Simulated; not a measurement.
# Li8Au4, PBE: a self-consistent calculation at fixed positions

Program: an electronic-structure code (development build), plane waves with its own PAW datasets. The cell is a known structure type with other elements put in, then strained and with its atoms displaced. It was generated, and needn't be a real material.

## Input

Lengths are in Å, energies in eV and positions fractional. Keys for the starting density, mixing and convergence are left out.

```yaml
crystal:
  lattice:
    - [5.687177, -0.11007, 0.030412]
    - [-0.081373, 4.110884, -0.005822]
    - [0.041067, -0.010634, 7.667357]
  atoms:
    - { symbol: Li, position: [0.806361, 0.248534, 0.066666] }
    - { symbol: Li, position: [0.692385, 0.755582, 0.570762] }
    - { symbol: Li, position: [0.307672, 0.252663, 0.426283] }
    - { symbol: Li, position: [0.189479, 0.748089, 0.922775] }
    - { symbol: Au, position: [0.274016, 0.249554, 0.097395] }
    - { symbol: Au, position: [0.219393, 0.749829, 0.604674] }
    - { symbol: Au, position: [0.780059, 0.239953, 0.400855] }
    - { symbol: Au, position: [0.703335, 0.736125, 0.893993] }
    - { symbol: Li, position: [0.460173, 0.257923, 0.772294] }
    - { symbol: Li, position: [0.026776, 0.752779, 0.278326] }
    - { symbol: Li, position: [0.969133, 0.247031, 0.72545] }
    - { symbol: Li, position: [0.537697, 0.74814, 0.221003] }
kpoints:
  mp_grid: { grid: [3, 5, 3], shift: [0.0, 0.5, 0.0] }
magnetization:
  spin_polarized: false
scf:
  occupations: { method: fermi_dirac }
  lower_state_search: "off"
hamiltonian:
  pseudopotentials: { kind: paw }
  xc: pbe
basis:
  ecutwfc: 420
```

## Result

- Free energy: -54240.0524 eV per cell, -4520.0044 eV per atom (its zero depends on the PAW datasets)
- Energy extrapolated to zero smearing: -54239.9923 eV per cell
- Valence electrons: 100
- k-points at the start of the run: 23
- Spin: not polarised

Electrons near each atom are the smooth valence density's integral over a sphere (radii in Å: Li 1.40, Au 1.40). The spheres may overlap, only waves up to 11 Å⁻¹ are summed, and the values aren't ionic charges.

| Atom | Electrons |
|---|---|
| Li 1 | 3.03 |
| Li 2 | 3.12 |
| Li 3 | 3.04 |
| Li 4 | 3.10 |
| Au 5 | 17.86 |
| Au 6 | 17.87 |
| Au 7 | 17.86 |
| Au 8 | 17.86 |
| Li 9 | 2.89 |
| Li 10 | 2.83 |
| Li 11 | 2.84 |
| Li 12 | 2.82 |

Long-wave Fourier components of the smooth valence density, as its integral over the cell times exp(-iG·r), in electrons:

| h k l | d, Å | Re | Im |
|---|---|---|---|
| 0 0 1 | 7.667 | 0.00 | 1.41 |
| 1 0 0 | 5.684 | -0.91 | -0.45 |
| 1 0 1 | 4.589 | -8.02 | -2.34 |
| 1 0 -1 | 4.543 | -8.94 | 0.11 |
| 0 1 0 | 4.109 | -0.34 | -0.03 |
| 0 0 2 | 3.833 | 13.3 | 0.31 |
| 0 1 -1 | 3.625 | 26.1 | 1.07 |
| 0 1 1 | 3.618 | -29.5 | -1.58 |
| 1 -1 0 | 3.393 | 0.65 | 1.54 |
| 1 1 0 | 3.269 | 0.63 | -1.77 |
| 1 0 2 | 3.194 | -40.2 | -1.81 |
| 1 0 -2 | 3.163 | 39.6 | 1.19 |
| 1 -1 1 | 3.113 | 32.3 | -0.24 |
| 1 -1 -1 | 3.093 | 31.2 | -0.09 |

This state isn't known to be the ground state.
